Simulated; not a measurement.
# Se4HgAl2, PBEsol with spin-orbit coupling: a self-consistent calculation at fixed positions

Program: an electronic-structure code (development build), plane waves with its own PAW datasets. The cell is a known structure type with other elements put in, then strained and with its atoms displaced. It was generated, and needn't be a real material.

## Input

Lengths are in Å, energies in eV and positions fractional. Keys for the starting density, mixing and convergence are left out.

```yaml
crystal:
  lattice:
    - [-0.017724, 6.004435, 0.005398]
    - [5.996222, -0.017724, 0.005852]
    - [2.983822, 2.988349, -5.551635]
  atoms:
    - { symbol: Se, position: [0.346741, 0.38978, 0.751514] }
    - { symbol: Se, position: [0.623815, 0.144015, 0.257538] }
    - { symbol: Se, position: [0.898052, 0.866015, 0.734049] }
    - { symbol: Se, position: [0.139466, 0.658547, 0.23812] }
    - { symbol: Hg, position: [0.496326, 0.502224, 0.995003] }
    - { symbol: Al, position: [0.763768, 0.23487, 0.504269] }
    - { symbol: Al, position: [0.982346, 0.011441, 0.004066] }
kpoints:
  mp_grid: { grid: [4, 4, 3], shift: [0.5, 0.5, 0.0] }
magnetization:
  noncollinear: true
  spin_orbit: true
scf:
  occupations: { method: fermi_dirac }
hamiltonian:
  pseudopotentials: { kind: paw_fr }
  xc: pbesol
basis:
  ecutwfc: 420
```

## Result

- Free energy: -36457.8190 eV per cell, -5208.2599 eV per atom (its zero depends on the PAW datasets)
- Energy extrapolated to zero smearing: -36457.8189 eV per cell
- Valence electrons: 90
- k-points at the start of the run: 24
- Spin: spinor wavefunctions, with every site's spin moment under 0.01 μB

Electrons near each atom are the smooth valence density's integral over a sphere (radii in Å: Se 1.40, Hg 1.40, Al 1.40). The spheres may overlap, only waves up to 11 Å⁻¹ are summed, and the values aren't ionic charges.

| Atom | Electrons |
|---|---|
| Se 1 | 14.98 |
| Se 2 | 15.09 |
| Se 3 | 15.00 |
| Se 4 | 14.99 |
| Hg 5 | 18.74 |
| Al 6 | 1.85 |
| Al 7 | 1.94 |

Long-wave Fourier components of the smooth valence density, as its integral over the cell times exp(-iG·r), in electrons:

| h k l | d, Å | Re | Im |
|---|---|---|---|
| 0 0 1 | 5.557 | 16.2 | 0.50 |
| 1 0 0 | 5.287 | -12.9 | -2.74 |
| 0 1 0 | 5.282 | -15.5 | 0.81 |
| 1 0 1 | 5.279 | -13.2 | -0.41 |
| 0 1 1 | 5.273 | -18.1 | -1.15 |
| 1 -1 0 | 4.255 | 14.8 | -1.34 |
| 1 1 1 | 4.230 | 14.9 | -5.46 |
| 1 -1 1 | 3.379 | 9.88 | 47.0 |
| 1 -1 -1 | 3.378 | 17.3 | -45.5 |
| 1 1 0 | 3.370 | 19.7 | 46.1 |
| 1 1 2 | 3.362 | 12.7 | -45.2 |
| 1 0 -1 | 3.155 | -14.4 | -5.37 |
| 0 1 -1 | 3.155 | -13.6 | 3.17 |
| 1 0 2 | 3.150 | -14.4 | -1.18 |

This state isn't known to be the ground state.
